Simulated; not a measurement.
# Y2F4Cu2, RPBE +U: a self-consistent calculation at fixed positions

Program: an electronic-structure code (development build), plane waves with its own PAW datasets. The cell is a known structure type with other elements put in, at an estimated volume. It was generated, and needn't be a real material.

## Input

Lengths are in Å, energies in eV and positions fractional. Keys for the starting density, mixing and convergence are left out.

```yaml
crystal:
  lattice:
    - [1.880693, 3.257451, 0.0]
    - [-1.880693, 3.257451, 0.0]
    - [0.0, 0.0, 12.120575]
  atoms:
    - { symbol: "Y", position: [0.0, 0.0, 0.0] }
    - { symbol: "Y", position: [0.0, 0.0, 0.5] }
    - { symbol: F, position: [0.3333, 0.3334, 0.0905] }
    - { symbol: F, position: [0.6666, 0.6667, 0.5905] }
    - { symbol: F, position: [0.3333, 0.3334, 0.4095] }
    - { symbol: F, position: [0.6667, 0.6667, 0.9095] }
    - { symbol: Cu, position: [0.3333, 0.3334, 0.25], spin: 1, spin_axis: [0.0, 0.0, 1.0] }
    - { symbol: Cu, position: [0.6666, 0.6667, 0.75], spin: -1, spin_axis: [0.0, 0.0, 1.0] }
kpoints:
  mp_grid: { grid: [6, 6, 2], shift: [0.0, 0.0, 0.5] }
magnetization:
  noncollinear: true
  spin_orbit: false
scf:
  occupations: { method: cold, width: 0.0146 }
hamiltonian:
  pseudopotentials: { kind: paw }
  xc: rpbe
  hubbard:
    projectors: all-electron-ortho-atomic
    sites: [{ species: Cu, l: d, u: 3.21, j: 0.57 }]
basis:
  ecutwfc: 420
```

## Result

- Free energy: -24214.6905 eV per cell, -3026.8363 eV per atom (its zero depends on the PAW datasets)
- Energy extrapolated to zero smearing: -24214.6905 eV per cell
- Valence electrons: 88
- k-points at the start of the run: 72
- Spin: spinor wavefunctions
- Total spin moment of the cell: about (0.0, 0.0, -1.9) μB

Electrons near each atom are the smooth valence density's integral over a sphere (radii in Å: Y 1.40, F 0.96, Cu 1.40). The spheres may overlap, only waves up to 11 Å⁻¹ are summed, and the values aren't ionic charges. The spin moments are the program's own, under a smooth weight round each atom that overlaps its neighbours', so an atom can show some of a neighbour's spin and they needn't add up to the total.

| Atom | Electrons | Spin moment (x, y, z), μB |
|---|---|---|
| Y 1 | 8.83 | 0.00, 0.00, -0.32 |
| Y 2 | 8.83 | 0.00, 0.00, -0.32 |
| F 3 | 6.74 | 0.00, 0.00, -0.08 |
| F 4 | 6.74 | 0.00, 0.00, -0.08 |
| F 5 | 6.74 | 0.00, 0.00, -0.08 |
| F 6 | 6.74 | 0.00, 0.00, -0.08 |
| Cu 7 | 18.52 | 0.00, 0.00, -0.02 |
| Cu 8 | 18.52 | 0.00, 0.00, -0.02 |

Eigenvalues of the Hubbard occupation matrices (spin and orbital together):

- Cu 7 3d: 0.95 0.95 0.99 0.99 0.99 0.99 0.99 0.99 1.00 1.00
- Cu 8 3d: 0.95 0.95 0.99 0.99 0.99 0.99 0.99 0.99 1.00 1.00

Long-wave Fourier components of the smooth valence density, as its integral over the cell times exp(-iG·r), in electrons:

| h k l | d, Å | Re | Im |
|---|---|---|---|
| 0 0 2 | 6.060 | -7.07 | 0.00 |
| 0 1 0 | 3.257 | -15.0 | 0.01 |
| 1 0 0 | 3.257 | -15.0 | -0.01 |
| 1 1 0 | 3.257 | -15.0 | 0.00 |
| 0 1 1 | 3.146 | -36.1 | 0.01 |
| 0 1 -1 | 3.146 | 36.1 | -0.01 |
| 1 0 1 | 3.146 | -36.1 | -0.01 |
| 1 0 -1 | 3.146 | 36.1 | 0.01 |
| 1 1 1 | 3.146 | 36.1 | 0.00 |
| 1 1 -1 | 3.146 | -36.1 | 0.00 |
| 0 0 4 | 3.030 | 26.1 | 0.00 |
| 0 1 2 | 2.869 | 19.8 | 0.00 |
| 0 1 -2 | 2.869 | 19.7 | 0.00 |
| 1 0 2 | 2.869 | 19.7 | 0.01 |

This state isn't known to be the ground state.
